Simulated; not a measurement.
# SrF6Cr, a composed functional +U: a self-consistent calculation at fixed positions

Program: an electronic-structure code (development build), plane waves with its own PAW datasets. The cell matches entry 1525279 of the Crystallography Open Database, at 0.994 times its volume per atom.

## Input

Lengths are in Å, energies in eV and positions fractional. Keys for the starting density, mixing and convergence are left out.

```yaml
crystal:
  lattice:
    - [3.54772115, 2.04827623, 2.28330715]
    - [-3.54772115, 2.04827623, 2.28330715]
    - [0.0, -4.09655247, 2.28330715]
  atoms:
    - { symbol: Sr, position: [0.5, 0.5, 0.5] }
    - { symbol: F, position: [0.263, 0.888, 0.263] }
    - { symbol: F, position: [0.263, 0.263, 0.888] }
    - { symbol: F, position: [0.888, 0.263, 0.263] }
    - { symbol: F, position: [0.737, 0.112, 0.737] }
    - { symbol: F, position: [0.112, 0.737, 0.737] }
    - { symbol: F, position: [0.737, 0.737, 0.112] }
    - { symbol: Cr, position: [0.0, 0.0, 0.0] }
kpoints:
  mp_grid: { grid: [4, 4, 4], shift: [0.0, 0.0, 0.0] }
magnetization:
  spin_polarized: false
scf:
  occupations: { method: fermi_dirac, width: 0.1169 }
  lower_state_search: "off"
hamiltonian:
  pseudopotentials: { kind: paw }
  xc: { exchange: { rpw86: 0.88, pbe: 0.12 }, correlation: pbe }
  hubbard:
    projectors: all-electron-ortho-atomic
    sites: [{ species: Cr, l: d, u_eff: 5.03 }]
basis:
  ecutwfc: 420
```

## Result

- Free energy: -11863.8325 eV per cell, -1482.9791 eV per atom (its zero depends on the PAW datasets)
- Energy extrapolated to zero smearing: -11863.8313 eV per cell
- Valence electrons: 66
- k-points at the start of the run: 13
- Spin: not polarised

Electrons near each atom are the smooth valence density's integral over a sphere (radii in Å: Sr 1.40, F 0.96, Cr 1.40). The spheres may overlap, only waves up to 11 Å⁻¹ are summed, and the values aren't ionic charges.

| Atom | Electrons |
|---|---|
| Sr 1 | 7.93 |
| F 2 | 6.74 |
| F 3 | 6.74 |
| F 4 | 6.74 |
| F 5 | 6.74 |
| F 6 | 6.74 |
| F 7 | 6.74 |
| Cr 8 | 15.58 |

Eigenvalues of the Hubbard occupation matrices (for one spin):

- Cr 8 3d: 0.20 0.20 0.33 0.33 0.98

Long-wave Fourier components of the smooth valence density, as its integral over the cell times exp(-iG·r), in electrons:

| h k l | d, Å | Re | Im |
|---|---|---|---|
| 1 0 0 | 4.574 | 12.1 | 0.00 |
| 0 0 1 | 4.574 | 12.1 | 0.00 |
| 0 1 0 | 4.574 | 12.1 | 0.00 |
| 1 0 -1 | 3.548 | 10.6 | 0.00 |
| 0 1 -1 | 3.548 | 10.6 | 0.00 |
| 1 -1 0 | 3.548 | 10.6 | 0.00 |
| 1 0 1 | 2.992 | 15.5 | 0.00 |
| 1 1 0 | 2.992 | 15.5 | 0.00 |
| 0 1 1 | 2.992 | 15.5 | 0.00 |
| 1 1 -1 | 2.803 | 13.7 | 0.00 |
| 1 -1 1 | 2.803 | 13.7 | 0.00 |
| 1 -1 -1 | 2.803 | 13.7 | 0.00 |
| 2 0 0 | 2.287 | -6.01 | 0.00 |
| 0 0 2 | 2.287 | -6.01 | 0.00 |

This state isn't known to be the ground state.
